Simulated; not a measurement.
# Sc, a composed functional: a self-consistent calculation at fixed positions

Program: an electronic-structure code (development build), plane waves with its own PAW datasets. The system is an isolated atom, molecule or cluster in a periodic box.

## Input

Lengths are in Å, energies in eV and positions fractional. Keys for the starting density, mixing and convergence are left out.

```yaml
crystal:
  lattice:
    - [9.477054, 0.0, 0.0]
    - [0.0, 11.730173, 0.0]
    - [0.0, 0.0, 8.487749]
  atoms:
    - { symbol: Sc, position: [0.187203, 0.304327, 0.96256] }
kpoints:
  mp_grid: { grid: [1, 1, 1], shift: [0.0, 0.0, 0.0] }
magnetization:
  spin_polarized: false
scf:
  occupations: { method: methfessel_paxton, width: 0.0213 }
  lower_state_search: "off"
hamiltonian:
  pseudopotentials: { kind: paw }
  xc: { exchange: { slater: 0.88, b88: 0.12 }, correlation: lda }
basis:
  ecutwfc: 420
```

## Result

- Free energy: -2093.0451 eV per cell, -2093.0451 eV per atom (its zero depends on the PAW datasets)
- Energy extrapolated to zero smearing: -2093.0434 eV per cell
- Valence electrons: 11
- k-points at the start of the run: 1
- Spin: not polarised

Electrons near each atom are the smooth valence density's integral over a sphere (radii in Å: Sc 1.40). The spheres may overlap, only waves up to 11 Å⁻¹ are summed, and the values aren't ionic charges.

| Atom | Electrons |
|---|---|
| Sc 1 | 9.20 |

Long-wave Fourier components of the smooth valence density, as its integral over the cell times exp(-iG·r), in electrons:

| h k l | d, Å | Re | Im |
|---|---|---|---|
| 0 1 0 | 11.730 | -3.48 | -9.79 |
| 1 0 0 | 9.477 | 3.88 | -9.32 |
| 0 0 1 | 8.488 | 9.61 | 2.30 |
| 1 1 0 | 7.372 | -9.59 | -0.51 |
| 1 -1 0 | 7.372 | 7.12 | 6.45 |
| 0 1 1 | 6.876 | -1.00 | -9.37 |
| 0 1 -1 | 6.876 | -5.14 | -7.90 |
| 1 0 1 | 6.323 | 5.42 | -7.43 |
| 1 0 -1 | 6.323 | 1.46 | -9.08 |
| 0 2 0 | 5.865 | -6.99 | 5.69 |
| 1 1 1 | 5.566 | -8.45 | -2.51 |
| 1 1 -1 | 5.566 | -8.67 | 1.60 |
| 1 -1 1 | 5.566 | 4.98 | 7.27 |
| 1 -1 -1 | 5.566 | 7.73 | 4.23 |

This state isn't known to be the ground state.
